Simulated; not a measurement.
# N16P8Li8, a composed functional: a self-consistent calculation at fixed positions

Program: an electronic-structure code (development build), plane waves with its own PAW datasets. The cell is strained, with displaced atoms. It was generated, and needn't be a real material.

## Input

Lengths are in Å, energies in eV and positions fractional. Keys for the starting density, mixing and convergence are left out.

```yaml
crystal:
  lattice:
    - [-2.338397, 6.893361, 3.442955]
    - [6.788384, -2.398101, 3.490604]
    - [2.220029, 2.279733, -3.484222]
  atoms:
    - { symbol: "N", position: [0.187636, 0.151352, 0.098106] }
    - { symbol: "N", position: [0.178366, 0.642167, 0.562618] }
    - { symbol: "N", position: [0.705522, 0.174754, 0.554924] }
    - { symbol: "N", position: [0.677185, 0.647105, 0.104363] }
    - { symbol: "N", position: [0.336986, 0.046514, 0.647594] }
    - { symbol: "N", position: [0.382158, 0.567253, 0.146378] }
    - { symbol: "N", position: [0.84768, 0.062352, 0.148448] }
    - { symbol: "N", position: [0.83551, 0.549187, 0.65943] }
    - { symbol: "N", position: [0.441571, 0.461022, 0.621283] }
    - { symbol: "N", position: [0.445279, 0.99199, 0.187464] }
    - { symbol: "N", position: [0.956148, 0.498006, 0.126674] }
    - { symbol: "N", position: [0.950766, 0.992306, 0.69255] }
    - { symbol: "N", position: [0.013284, 0.318848, 0.594358] }
    - { symbol: "N", position: [0.030384, 0.828604, 0.083585] }
    - { symbol: "N", position: [0.533891, 0.321114, 0.046879] }
    - { symbol: "N", position: [0.498743, 0.805141, 0.58938] }
    - { symbol: P, position: [0.996062, 0.975355, 0.962187] }
    - { symbol: P, position: [0.979411, 0.508728, 0.470304] }
    - { symbol: P, position: [0.49192, 0.003346, 0.528951] }
    - { symbol: P, position: [0.487267, 0.490902, 0.009127] }
    - { symbol: P, position: [0.390291, 0.134765, 0.045716] }
    - { symbol: P, position: [0.378372, 0.631534, 0.437908] }
    - { symbol: P, position: [0.855193, 0.118306, 0.516837] }
    - { symbol: P, position: [0.864337, 0.63448, 0.005209] }
    - { symbol: Li, position: [0.263468, 0.219787, 0.490972] }
    - { symbol: Li, position: [0.241711, 0.764464, 0.006919] }
    - { symbol: Li, position: [0.762752, 0.25528, 0.962699] }
    - { symbol: Li, position: [0.760953, 0.73734, 0.49048] }
    - { symbol: Li, position: [0.120619, 0.369032, 0.029359] }
    - { symbol: Li, position: [0.146033, 0.86888, 0.494845] }
    - { symbol: Li, position: [0.609881, 0.366537, 0.483624] }
    - { symbol: Li, position: [0.61992, 0.867308, 0.045451] }
kpoints:
  mp_grid: { grid: [3, 3, 4], shift: [0.5, 0.5, 0.5] }
magnetization:
  spin_polarized: false
scf:
  occupations: { method: fermi_dirac }
  lower_state_search: "off"
hamiltonian:
  pseudopotentials: { kind: paw }
  xc: { exchange: b88, correlation: lda }
basis:
  ecutwfc: 420
```

## Result

- Free energy: -14123.8204 eV per cell, -441.3694 eV per atom (its zero depends on the PAW datasets)
- Energy extrapolated to zero smearing: -14123.8204 eV per cell
- Valence electrons: 144
- k-points at the start of the run: 18
- Spin: not polarised

Electrons near each atom are the smooth valence density's integral over a sphere (radii in Å: N 1.02, P 1.39, Li 1.40). The spheres may overlap, only waves up to 11 Å⁻¹ are summed, and the values aren't ionic charges.

| Atom | Electrons |
|---|---|
| N 1 | 5.23 |
| N 2 | 5.30 |
| N 3 | 5.52 |
| N 4 | 5.44 |
| N 5 | 5.40 |
| N 6 | 6.02 |
| N 7 | 5.16 |
| N 8 | 5.42 |
| N 9 | 5.07 |
| N 10 | 5.56 |
| N 11 | 5.45 |
| N 12 | 5.74 |
| N 13 | 5.20 |
| N 14 | 5.61 |
| N 15 | 5.60 |
| N 16 | 5.50 |
| P 17 | 9.03 |
| P 18 | 7.67 |
| P 19 | 7.78 |
| P 20 | 8.74 |
| P 21 | 7.55 |
| P 22 | 8.05 |
| P 23 | 7.88 |
| P 24 | 7.49 |
| Li 25 | 3.80 |
| Li 26 | 3.17 |
| Li 27 | 3.40 |
| Li 28 | 3.40 |
| Li 29 | 3.31 |
| Li 30 | 3.80 |
| Li 31 | 3.82 |
| Li 32 | 3.41 |

Long-wave Fourier components of the smooth valence density, as the integral over the cell of the density times exp(-iG·r), in electrons:

| h k l | d, Å | Re | Im |
|---|---|---|---|
| 1 0 0 | 7.623 | -1.07 | 0.44 |
| 0 1 0 | 7.563 | -0.27 | -0.49 |
| 1 -1 0 | 6.511 | -0.18 | -3.78 |
| 0 0 1 | 4.698 | -0.37 | -2.98 |
| 1 1 0 | 4.673 | 3.30 | -2.36 |
| 0 1 -1 | 4.151 | -2.26 | -0.13 |
| 1 0 -1 | 4.118 | 3.69 | -2.16 |
| 2 -1 0 | 3.949 | -3.41 | -0.08 |
| 1 -2 0 | 3.924 | -0.37 | -0.41 |
| 1 0 1 | 3.891 | 0.57 | 5.03 |
| 0 1 1 | 3.848 | 2.73 | 1.62 |
| 1 -1 1 | 3.844 | 15.4 | -10.2 |
| 2 0 0 | 3.812 | 13.1 | 12.7 |
| 0 2 0 | 3.781 | 11.6 | -11.4 |

This state isn't known to be the ground state.
